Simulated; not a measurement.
# B2Na2P4K4, PBE: a self-consistent calculation at fixed positions

Program: an electronic-structure code (development build), plane waves with its own PAW datasets. The cell matches entry 8103457 of the Crystallography Open Database, at 0.975 times its volume per atom.

## Input

Lengths are in Å, energies in eV and positions fractional. Keys for the starting density, mixing and convergence are left out.

```yaml
crystal:
  lattice:
    - [0.0, 4.961453, 0.0]
    - [6.228418, -2.480726, 0.0]
    - [-0.063239, 2.480726, -10.284966]
  atoms:
    - { symbol: B, position: [0.5, 0.0, 0.0] }
    - { symbol: Na, position: [0.29713, 0.46063, 0.86637] }
    - { symbol: Na, position: [0.70287, 0.53937, 0.13363] }
    - { symbol: P, position: [0.46684, 0.30779, 0.37411] }
    - { symbol: P, position: [0.53316, 0.69221, 0.62589] }
    - { symbol: K, position: [0.01732, 0.8547, 0.82006] }
    - { symbol: K, position: [0.98268, 0.1453, 0.17994] }
    - { symbol: B, position: [0.5, 0.5, 0.5] }
    - { symbol: P, position: [0.33593, 0.76023, 0.08837] }
    - { symbol: P, position: [0.66407, 0.23977, 0.91163] }
    - { symbol: K, position: [0.17723, 0.7629, 0.40844] }
    - { symbol: K, position: [0.82277, 0.2371, 0.59156] }
kpoints:
  mp_grid: { grid: [4, 3, 2], shift: [0.0, 0.0, 0.5] }
magnetization:
  spin_polarized: false
scf:
  occupations: { method: fermi_dirac }
  lower_state_search: "off"
hamiltonian:
  pseudopotentials: { kind: paw }
  xc: pbe
basis:
  ecutwfc: 420
```

## Result

- Free energy: -12463.4004 eV per cell, -1038.6167 eV per atom (its zero depends on the PAW datasets)
- Energy extrapolated to zero smearing: -12463.4003 eV per cell
- Valence electrons: 80
- k-points at the start of the run: 12
- Spin: not polarised

Electrons near each atom are the smooth valence density's integral over a sphere (radii in Å: B 1.15, Na 1.40, P 1.39, K 1.40). The spheres may overlap, only waves up to 11 Å⁻¹ are summed, and the values aren't ionic charges.

| Atom | Electrons |
|---|---|
| B 1 | 3.12 |
| Na 2 | 8.31 |
| Na 3 | 8.31 |
| P 4 | 4.73 |
| P 5 | 4.73 |
| K 6 | 7.83 |
| K 7 | 7.83 |
| B 8 | 3.13 |
| P 9 | 4.75 |
| P 10 | 4.75 |
| K 11 | 7.84 |
| K 12 | 7.84 |

Long-wave Fourier components of the smooth valence density, as the integral over the cell of the density times exp(-iG·r), in electrons:

| h k l | d, Å | Re | Im |
|---|---|---|---|
| 0 0 1 | 10.285 | 5.94 | 0.00 |
| 0 1 0 | 6.228 | -7.82 | 0.00 |
| 0 1 -1 | 5.342 | 0.32 | 0.00 |
| 0 1 1 | 5.313 | -1.15 | 0.00 |
| 0 0 2 | 5.143 | 3.01 | 0.00 |
| 1 -1 1 | 4.500 | 0.26 | 0.00 |
| 1 0 0 | 4.500 | 0.26 | 0.00 |
| 1 0 1 | 4.496 | 0.96 | 0.00 |
| 1 -1 0 | 4.496 | 0.96 | 0.00 |
| 0 1 -2 | 3.978 | 1.69 | 0.00 |
| 0 1 2 | 3.954 | -7.03 | 0.00 |
| 1 -1 2 | 3.829 | -2.97 | 0.00 |
| 1 0 -1 | 3.829 | -2.97 | 0.00 |
| 1 0 2 | 3.821 | 11.8 | 0.00 |

This state isn't known to be the ground state.
